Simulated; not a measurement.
# Pd2S2, r2SCAN +U: a self-consistent calculation at fixed positions

Program: an electronic-structure code (development build), plane waves with its own PAW datasets. The cell is a known structure type with other elements put in, at an estimated volume. It was generated, and needn't be a real material.

## Input

Lengths are in Å, energies in eV and positions fractional. Keys for the starting density, mixing and convergence are left out.

```yaml
crystal:
  lattice:
    - [5.21663882, 2.60831941, 2.60831941]
    - [2.60831941, 5.21663882, 2.60831941]
    - [2.60831941, 2.60831941, 5.21663882]
  symmetry: { detect: false, time_reversal: true }
  atoms:
    - { symbol: Pd, position: [0.0, 0.0, 0.0], spin: 2.0 }
    - { symbol: Pd, position: [0.5, 0.5, 0.5], spin: -2.0 }
    - { symbol: S, position: [0.25, 0.25, 0.25] }
    - { symbol: S, position: [0.75, 0.75, 0.75] }
kpoints:
  mp_grid: { grid: [6, 6, 6], shift: [0.5, 0.5, 0.5] }
magnetization:
  spin_polarized: true
scf:
  occupations: { method: gaussian, width: 0.0117 }
hamiltonian:
  pseudopotentials: { kind: paw }
  xc: r2scan
  hubbard:
    projectors: all-electron-ortho-atomic
    sites: [{ species: Pd, l: d, u_eff: 2.54 }]
basis:
  ecutwfc: 500
```

## Result

- Free energy: -15782.0226 eV per cell, -3945.5056 eV per atom (its zero depends on the PAW datasets)
- Energy extrapolated to zero smearing: -15782.0225 eV per cell
- Valence electrons: 48
- k-points at the start of the run: 108
- Spin: collinear
- Total spin moment of the cell: about 0.0 μB

Electrons near each atom are the smooth valence density's integral over a sphere (radii in Å: Pd 1.40, S 1.32). The spheres may overlap, only waves up to 11 Å⁻¹ are summed, and the values aren't ionic charges. The spin moments are the program's own, from other spheres that don't overlap.

| Atom | Electrons | Spin moment, μB |
|---|---|---|
| Pd 1 | 17.12 | 0.54 |
| Pd 2 | 17.12 | -0.54 |
| S 3 | 5.25 | 0.00 |
| S 4 | 5.25 | 0.00 |

Long-wave Fourier components of the smooth valence density, as the integral over the cell of the density times exp(-iG·r), in electrons:

| h k l | d, Å | Re | Im |
|---|---|---|---|
| 0 1 1 | 3.012 | 18.2 | 0.00 |
| 1 0 1 | 3.012 | 18.2 | 0.00 |
| 1 1 0 | 3.012 | 18.2 | 0.00 |
| 2 2 2 | 3.012 | 18.2 | 0.00 |
| 1 1 2 | 2.608 | 24.4 | 0.00 |
| 2 1 1 | 2.608 | 24.4 | 0.00 |
| 1 2 1 | 2.608 | 24.4 | 0.00 |
| 0 1 -1 | 1.844 | 14.1 | 0.00 |
| 1 0 -1 | 1.844 | 14.1 | 0.00 |
| 2 3 3 | 1.844 | 14.0 | 0.00 |
| 3 2 3 | 1.844 | 14.0 | 0.00 |
| 1 -1 0 | 1.844 | 14.1 | 0.00 |
| 3 3 2 | 1.844 | 14.0 | 0.00 |
| 1 2 3 | 1.573 | 9.38 | 0.00 |

This state isn't known to be the ground state.
